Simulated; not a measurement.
# Sc2, PBE: a self-consistent calculation at fixed positions

Program: an electronic-structure code (development build), plane waves with its own PAW datasets. The cell is a known structure type with other elements put in, then strained and with its atoms displaced. It was generated, and needn't be a real material.

## Input

Lengths are in Å, energies in eV and positions fractional. Keys for the starting density, mixing and convergence are left out.

```yaml
crystal:
  lattice:
    - [-2.950145, -0.039854, -0.044396]
    - [1.546487, 0.110163, 4.872211]
    - [1.511462, 2.762415, 0.073419]
  atoms:
    - { symbol: Sc, position: [0.001462, 0.985391, 0.045142] }
    - { symbol: Sc, position: [0.270525, 0.471113, 0.465751] }
kpoints:
  mp_grid: { grid: [7, 4, 7], shift: [0.5, 0.0, 0.5] }
magnetization:
  spin_polarized: false
scf:
  occupations: { method: gaussian, width: 0.0314 }
  lower_state_search: "off"
hamiltonian:
  pseudopotentials: { kind: paw }
  xc: pbe
basis:
  ecutwfc: 420
```

## Result

- Free energy: -4270.9450 eV per cell, -2135.4725 eV per atom (its zero depends on the PAW datasets)
- Energy extrapolated to zero smearing: -4270.9441 eV per cell
- Valence electrons: 22
- k-points at the start of the run: 99
- Spin: not polarised

Electrons near each atom are the smooth valence density's integral over a sphere (radii in Å: Sc 1.40). The spheres may overlap, only waves up to 11 Å⁻¹ are summed, and the values aren't ionic charges.

| Atom | Electrons |
|---|---|
| Sc 1 | 9.79 |
| Sc 2 | 9.79 |

Long-wave Fourier components of the smooth valence density, as its integral over the cell times exp(-iG·r), in electrons:

| h k l | d, Å | Re | Im |
|---|---|---|---|
| 0 1 0 | 4.846 | 0.11 | -0.78 |
| 0 0 1 | 2.740 | -0.10 | -2.85 |
| 1 -1 -1 | 2.562 | 2.62 | -3.72 |
| 1 0 -1 | 2.506 | 6.90 | 6.44 |
| 1 -1 0 | 2.488 | 6.87 | 4.50 |
| 1 0 0 | 2.478 | 4.55 | -5.23 |
| 0 1 1 | 2.424 | 9.77 | 1.00 |
| 0 2 0 | 2.423 | 9.86 | 2.76 |
| 0 1 -1 | 2.349 | 9.61 | 1.66 |
| 1 -2 -1 | 2.082 | 7.19 | 3.72 |
| 1 -2 0 | 2.019 | 2.16 | -4.56 |
| 1 1 0 | 2.003 | 3.96 | 4.54 |
| 1 1 -1 | 1.995 | 3.23 | -2.63 |
| 0 2 1 | 1.849 | 0.58 | -2.40 |

This state isn't known to be the ground state.
